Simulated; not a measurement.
# Lu4In4Ru4, r2SCAN with spin-orbit coupling: a self-consistent calculation at fixed positions

Program: an electronic-structure code (development build), plane waves with its own PAW datasets. The cell is a known structure type with other elements put in, at an estimated volume. It was generated, and needn't be a real material.

## Input

Lengths are in Å, energies in eV and positions fractional. Keys for the starting density, mixing and convergence are left out.

```yaml
crystal:
  lattice:
    - [6.887544, 0.0, 0.0]
    - [0.0, 4.12195, 0.0]
    - [0.0, 0.0, 8.463009]
  atoms:
    - { symbol: Lu, position: [0.03837, 0.25, 0.82488] }
    - { symbol: Lu, position: [0.46163, 0.75, 0.32488] }
    - { symbol: Lu, position: [0.53837, 0.25, 0.67512] }
    - { symbol: Lu, position: [0.96163, 0.75, 0.17512] }
    - { symbol: In, position: [0.14215, 0.25, 0.44103] }
    - { symbol: In, position: [0.35785, 0.75, 0.94103] }
    - { symbol: In, position: [0.64215, 0.25, 0.05897] }
    - { symbol: In, position: [0.85785, 0.75, 0.55897] }
    - { symbol: Ru, position: [0.74589, 0.25, 0.36541] }
    - { symbol: Ru, position: [0.75411, 0.75, 0.86541] }
    - { symbol: Ru, position: [0.24589, 0.25, 0.13459] }
    - { symbol: Ru, position: [0.25411, 0.75, 0.63459] }
kpoints:
  mp_grid: { grid: [3, 5, 2], shift: [0.0, 0.5, 0.5] }
magnetization:
  noncollinear: true
  spin_orbit: true
scf:
  occupations: { method: fermi_dirac }
hamiltonian:
  pseudopotentials: { kind: paw_fr }
  xc: r2scan
basis:
  ecutwfc: 500
```

## Result

- Free energy: -104826.2434 eV per cell, -8735.5203 eV per atom (its zero depends on the PAW datasets)
- Energy extrapolated to zero smearing: -104826.1127 eV per cell
- Valence electrons: 216
- k-points at the start of the run: 6
- Spin: spinor wavefunctions, with every site's spin moment under 0.01 μB

Electrons near each atom are the smooth valence density's integral over a sphere (radii in Å: Lu 1.40, In 1.40, Ru 1.40). The spheres may overlap, only waves up to 11 Å⁻¹ are summed, and the values aren't ionic charges.

| Atom | Electrons |
|---|---|
| Lu 1 | 22.91 |
| Lu 2 | 22.91 |
| Lu 3 | 22.91 |
| Lu 4 | 22.91 |
| In 5 | 11.71 |
| In 6 | 11.71 |
| In 7 | 11.71 |
| In 8 | 11.71 |
| Ru 9 | 15.27 |
| Ru 10 | 15.27 |
| Ru 11 | 15.27 |
| Ru 12 | 15.27 |

Long-wave Fourier components of the smooth valence density, as its integral over the cell times exp(-iG·r), in electrons:

| h k l | d, Å | Re | Im |
|---|---|---|---|
| 1 0 1 | 5.342 | 14.3 | 0.00 |
| 1 0 -1 | 5.342 | 14.3 | 0.00 |
| 0 0 2 | 4.231 | -25.1 | 0.00 |
| 0 1 1 | 3.706 | 20.9 | 0.00 |
| 0 1 -1 | 3.706 | -20.9 | 0.00 |
| 1 0 2 | 3.605 | -11.8 | 0.00 |
| 1 0 -2 | 3.605 | 11.8 | 0.00 |
| 2 0 0 | 3.444 | 14.6 | 0.00 |
| 1 1 1 | 3.263 | -11.9 | 0.00 |
| 1 1 -1 | 3.263 | -11.9 | 0.00 |
| 1 -1 1 | 3.263 | 11.9 | 0.00 |
| 1 -1 -1 | 3.263 | 11.9 | 0.00 |
| 2 0 1 | 3.190 | 16.5 | 0.00 |
| 2 0 -1 | 3.190 | -16.5 | 0.00 |

This state isn't known to be the ground state.
